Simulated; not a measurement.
# CsMn4As3, PBE +U: a self-consistent calculation at fixed positions

Program: an electronic-structure code (development build), plane waves with its own PAW datasets. The cell is a known structure type with other elements put in, at an estimated volume. It was generated, and needn't be a real material.

## Input

Lengths are in Å, energies in eV and positions fractional. Keys for the starting density, mixing and convergence are left out.

```yaml
crystal:
  lattice:
    - [4.124703, 0.0, 0.0]
    - [0.0, 4.124703, 0.0]
    - [0.0, 0.0, 10.433903]
  atoms:
    - { symbol: Cs, position: [0.0, 0.0, 0.5], spin: 0.0 }
    - { symbol: Mn, position: [0.0, 0.5, 0.15487], spin: 4.5 }
    - { symbol: Mn, position: [0.5, 0.0, 0.15487], spin: 4.5 }
    - { symbol: Mn, position: [0.0, 0.5, 0.84513], spin: 4.5 }
    - { symbol: Mn, position: [0.5, 0.0, 0.84513], spin: 4.5 }
    - { symbol: As, position: [0.5, 0.5, 0.28373], spin: 0.0 }
    - { symbol: As, position: [0.5, 0.5, 0.71627], spin: 0.0 }
    - { symbol: As, position: [0.0, 0.0, 0.0], spin: 0.0 }
kpoints:
  mp_grid: { grid: [5, 5, 2], shift: [0.0, 0.0, 0.5] }
magnetization:
  spin_polarized: true
  magnetic_field: -36.32
scf:
  occupations: { method: fermi_dirac }
hamiltonian:
  pseudopotentials: { kind: paw }
  xc: pbe
  hubbard:
    projectors: all-electron-ortho-atomic
    sites: [{ species: Mn, l: d, u_eff: 5.2 }]
basis:
  ecutwfc: 420
```

## Result

- Free energy: -35829.4489 eV per cell, -4478.6811 eV per atom (its zero depends on the PAW datasets)
- Energy extrapolated to zero smearing: -35829.4484 eV per cell
- Valence electrons: 114
- k-points at the start of the run: 25 (the crystal's symmetry wasn't imposed)
- Spin: collinear
- Total spin moment of the cell: about 0.0 μB

Electrons near each atom are the smooth valence density's integral over a sphere (radii in Å: Cs 1.40, Mn 1.40, As 1.40). The spheres may overlap, only waves up to 11 Å⁻¹ are summed, and the values aren't ionic charges. The spin moments are the program's own, from other spheres that don't overlap.

| Atom | Electrons | Spin moment, μB |
|---|---|---|
| Cs 1 | 6.71 | 0.00 |
| Mn 2 | 14.21 | -4.21 |
| Mn 3 | 14.21 | 4.21 |
| Mn 4 | 14.21 | 4.21 |
| Mn 5 | 14.21 | -4.21 |
| As 6 | 14.40 | 0.00 |
| As 7 | 14.40 | 0.00 |
| As 8 | 14.48 | 0.00 |

Long-wave Fourier components of the smooth valence density, as the integral over the cell of the density times exp(-iG·r), in electrons:

| h k l | d, Å | Re | Im |
|---|---|---|---|
| 0 0 1 | 10.434 | 32.7 | 0.00 |
| 0 0 2 | 5.217 | -23.8 | 0.00 |
| 0 1 0 | 4.125 | -7.37 | 0.00 |
| 1 0 0 | 4.125 | -7.37 | 0.00 |
| 0 1 1 | 3.836 | 12.1 | 0.00 |
| 0 1 -1 | 3.836 | 12.1 | 0.00 |
| 1 0 1 | 3.836 | 12.1 | 0.00 |
| 1 0 -1 | 3.836 | 12.1 | 0.00 |
| 0 0 3 | 3.478 | -23.1 | 0.00 |
| 0 1 2 | 3.236 | 33.5 | 0.00 |
| 0 1 -2 | 3.236 | 33.5 | 0.00 |
| 1 0 2 | 3.236 | 33.5 | 0.00 |
| 1 0 -2 | 3.236 | 33.5 | 0.00 |
| 1 1 0 | 2.917 | -7.82 | 0.00 |

This state isn't known to be the ground state.
